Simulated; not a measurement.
# H6Yb2B4, PBE: a self-consistent calculation at fixed positions

Program: an electronic-structure code (development build), plane waves with its own PAW datasets. The cell is a known structure type with other elements put in, at an estimated volume. It was generated, and needn't be a real material.

## Input

Lengths are in Å, energies in eV and positions fractional. Keys for the starting density, mixing and convergence are left out.

```yaml
crystal:
  lattice:
    - [2.31851373, 4.01577989, 0.0]
    - [-2.31851373, 4.01577989, 0.0]
    - [0.0, 0.0, 5.57251267]
  atoms:
    - { symbol: H, position: [0.5, 0.5, 0.25] }
    - { symbol: H, position: [0.5, 0.5, 0.75] }
    - { symbol: H, position: [0.5, 0.0, 0.25] }
    - { symbol: H, position: [0.5, 0.0, 0.75] }
    - { symbol: H, position: [0.0, 0.5, 0.25] }
    - { symbol: H, position: [0.0, 0.5, 0.75] }
    - { symbol: Yb, position: [0.0, 0.0, 0.0] }
    - { symbol: Yb, position: [0.0, 0.0, 0.5] }
    - { symbol: B, position: [0.3333, 0.3334, 0.0] }
    - { symbol: B, position: [0.3333, 0.3334, 0.5] }
    - { symbol: B, position: [0.6666, 0.6667, 0.0] }
    - { symbol: B, position: [0.6666, 0.6667, 0.5] }
kpoints:
  mp_grid: { grid: [5, 5, 3], shift: [0.0, 0.0, 0.5] }
magnetization:
  spin_polarized: true
scf:
  occupations: { method: fermi_dirac, width: 0.1015 }
hamiltonian:
  pseudopotentials: { kind: paw }
  xc: pbe
basis:
  ecutwfc: 420
```

## Result

- Free energy: -28294.9766 eV per cell, -2357.9147 eV per atom (its zero depends on the PAW datasets)
- Energy extrapolated to zero smearing: -28294.8719 eV per cell
- Valence electrons: 66
- k-points at the start of the run: 18
- Spin: collinear, with every site's spin moment under 0.01 μB

Electrons near each atom are the smooth valence density's integral over a sphere (radii in Å: H 0.66, Yb 1.40, B 1.15). The spheres may overlap, only waves up to 11 Å⁻¹ are summed, and the values aren't ionic charges.

| Atom | Electrons |
|---|---|
| H 1 | 0.55 |
| H 2 | 0.55 |
| H 3 | 0.55 |
| H 4 | 0.55 |
| H 5 | 0.55 |
| H 6 | 0.55 |
| Yb 7 | 22.29 |
| Yb 8 | 22.29 |
| B 9 | 2.36 |
| B 10 | 2.36 |
| B 11 | 2.36 |
| B 12 | 2.36 |

Long-wave Fourier components of the smooth valence density, as its integral over the cell times exp(-iG·r), in electrons:

| h k l | d, Å | Re | Im |
|---|---|---|---|
| 0 1 0 | 4.016 | 32.6 | 0.00 |
| 1 0 0 | 4.016 | 32.6 | 0.00 |
| 1 1 0 | 4.016 | 32.6 | 0.00 |
| 0 0 2 | 2.786 | 32.6 | 0.00 |
| 1 -1 0 | 2.318 | 29.1 | 0.00 |
| 1 2 0 | 2.318 | 29.1 | 0.00 |
| 2 1 0 | 2.318 | 29.1 | 0.00 |
| 0 1 2 | 2.289 | 26.7 | 0.00 |
| 0 1 -2 | 2.289 | 26.7 | 0.00 |
| 1 0 2 | 2.289 | 26.7 | 0.00 |
| 1 0 -2 | 2.289 | 26.7 | 0.00 |
| 1 1 2 | 2.289 | 26.7 | 0.00 |
| 1 1 -2 | 2.289 | 26.7 | 0.00 |
| 0 2 0 | 2.008 | 25.5 | 0.00 |

This state isn't known to be the ground state.
